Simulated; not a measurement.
# Os2Ca6H4, PBEsol: a self-consistent calculation at fixed positions

Program: an electronic-structure code (development build), plane waves with its own PAW datasets. The cell is a known structure type with other elements put in, at an estimated volume. It was generated, and needn't be a real material.

## Input

Lengths are in Å, energies in eV and positions fractional. Keys for the starting density, mixing and convergence are left out.

```yaml
crystal:
  lattice:
    - [4.30951693, 5.53095696, 0.0]
    - [4.30951693, -5.53095696, 0.0]
    - [0.0, 0.0, -5.06813019]
  atoms:
    - { symbol: Os, position: [0.69275, 0.30725, 0.75] }
    - { symbol: Os, position: [0.30725, 0.69275, 0.25] }
    - { symbol: Ca, position: [0.1099, 0.8901, 0.75] }
    - { symbol: Ca, position: [0.8901, 0.1099, 0.25] }
    - { symbol: Ca, position: [0.591, 0.8142, 0.75] }
    - { symbol: Ca, position: [0.409, 0.1858, 0.25] }
    - { symbol: Ca, position: [0.8142, 0.591, 0.25] }
    - { symbol: Ca, position: [0.1858, 0.409, 0.75] }
    - { symbol: H, position: [0.149, 0.149, 0.0] }
    - { symbol: H, position: [0.851, 0.851, 0.5] }
    - { symbol: H, position: [0.851, 0.851, 0.0] }
    - { symbol: H, position: [0.149, 0.149, 0.5] }
kpoints:
  mp_grid: { grid: [3, 3, 4], shift: [0.0, 0.0, 0.0] }
magnetization:
  spin_polarized: false
scf:
  occupations: { method: methfessel_paxton, width: 0.084 }
  lower_state_search: "off"
hamiltonian:
  pseudopotentials: { kind: paw }
  xc: pbesol
basis:
  ecutwfc: 420
```

## Result

- Free energy: -33324.6585 eV per cell, -2777.0549 eV per atom (its zero depends on the PAW datasets)
- Energy extrapolated to zero smearing: -33324.6588 eV per cell
- Valence electrons: 96
- k-points at the start of the run: 12
- Spin: not polarised

Electrons near each atom are the smooth valence density's integral over a sphere (radii in Å: Os 1.40, Ca 1.40, H 0.66). The spheres may overlap, only waves up to 11 Å⁻¹ are summed, and the values aren't ionic charges.

| Atom | Electrons |
|---|---|
| Os 1 | 14.51 |
| Os 2 | 14.51 |
| Ca 3 | 8.54 |
| Ca 4 | 8.54 |
| Ca 5 | 8.48 |
| Ca 6 | 8.48 |
| Ca 7 | 8.48 |
| Ca 8 | 8.48 |
| H 9 | 0.69 |
| H 10 | 0.69 |
| H 11 | 0.69 |
| H 12 | 0.69 |

Long-wave Fourier components of the smooth valence density, as its integral over the cell times exp(-iG·r), in electrons:

| h k l | d, Å | Re | Im |
|---|---|---|---|
| 0 1 0 | 6.799 | -2.20 | 0.00 |
| 1 0 0 | 6.799 | -2.20 | 0.00 |
| 1 -1 0 | 5.531 | -8.12 | 0.00 |
| 1 1 0 | 4.309 | 13.8 | 0.00 |
| 0 1 1 | 4.063 | 7.82 | 0.00 |
| 0 1 -1 | 4.063 | -7.82 | 0.00 |
| 1 0 1 | 4.063 | -7.82 | 0.00 |
| 1 0 -1 | 4.063 | 7.82 | 0.00 |
| 1 -1 1 | 3.737 | 1.49 | 0.00 |
| 1 -1 -1 | 3.737 | -1.49 | 0.00 |
| 0 2 0 | 3.399 | -17.5 | 0.00 |
| 2 0 0 | 3.399 | -17.5 | 0.00 |
| 1 -2 0 | 3.390 | 17.8 | 0.00 |
| 2 -1 0 | 3.390 | 17.8 | 0.00 |

This state isn't known to be the ground state.
